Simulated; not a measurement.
# Ag2AsKO4, PBE: a self-consistent calculation at fixed positions

Program: an electronic-structure code (development build), plane waves with its own PAW datasets. The cell is disordered. It was generated, and needn't be a real material.

## Input

Lengths are in Å, energies in eV and positions fractional. Keys for the starting density, mixing and convergence are left out.

```yaml
crystal:
  lattice:
    - [5.207526, -0.737943, -0.969624]
    - [-1.536155, 5.177028, 0.187886]
    - [0.7613, 0.190516, 5.071396]
  atoms:
    - { symbol: Ag, position: [0.751419, 0.640133, 0.476657] }
    - { symbol: Ag, position: [0.579256, 0.795915, 0.950695] }
    - { symbol: As, position: [0.658989, 0.099794, 0.479997] }
    - { symbol: K, position: [0.187713, 0.19628, 0.189932] }
    - { symbol: O, position: [0.85001, 0.462695, 0.095622] }
    - { symbol: O, position: [0.075926, 0.349481, 0.694689] }
    - { symbol: O, position: [0.196263, 0.009065, 0.695722] }
    - { symbol: O, position: [0.593861, 0.23554, 0.858672] }
kpoints:
  mp_grid: { grid: [4, 4, 4], shift: [0.0, 0.5, 0.5] }
magnetization:
  spin_polarized: false
scf:
  occupations: { method: fermi_dirac }
  lower_state_search: "off"
hamiltonian:
  pseudopotentials: { kind: paw }
  xc: pbe
basis:
  ecutwfc: 420
```

## Result

- Free energy: -23832.1948 eV per cell, -2979.0243 eV per atom (its zero depends on the PAW datasets)
- Energy extrapolated to zero smearing: -23832.1299 eV per cell
- Valence electrons: 86
- k-points at the start of the run: 32
- Spin: not polarised

Electrons near each atom are the smooth valence density's integral over a sphere (radii in Å: Ag 1.40, As 1.40, K 1.40, O 0.95). The spheres may overlap, only waves up to 11 Å⁻¹ are summed, and the values aren't ionic charges.

| Atom | Electrons |
|---|---|
| Ag 1 | 17.91 |
| Ag 2 | 17.82 |
| As 3 | 13.67 |
| K 4 | 7.91 |
| O 5 | 5.32 |
| O 6 | 5.28 |
| O 7 | 5.28 |
| O 8 | 5.34 |

Long-wave Fourier components of the smooth valence density, as its integral over the cell times exp(-iG·r), in electrons:

| h k l | d, Å | Re | Im |
|---|---|---|---|
| 0 0 1 | 5.127 | -6.34 | 5.84 |
| 0 1 0 | 4.915 | 4.21 | 2.59 |
| 1 0 0 | 4.863 | -12.6 | 27.4 |
| 1 -1 0 | 4.518 | 4.56 | 2.85 |
| 1 0 -1 | 3.584 | -10.1 | -7.22 |
| 0 1 1 | 3.570 | -1.13 | 8.47 |
| 0 1 -1 | 3.526 | 1.79 | -0.55 |
| 1 0 1 | 3.475 | -4.36 | -15.4 |
| 1 -1 -1 | 3.460 | 2.91 | 16.7 |
| 1 -1 1 | 3.324 | -4.71 | 8.78 |
| 1 1 0 | 2.906 | -23.8 | -16.2 |
| 1 -2 0 | 2.687 | -2.06 | -6.62 |
| 2 -1 0 | 2.662 | 6.00 | -14.6 |
| 0 0 2 | 2.564 | 20.0 | 4.34 |

This state isn't known to be the ground state.
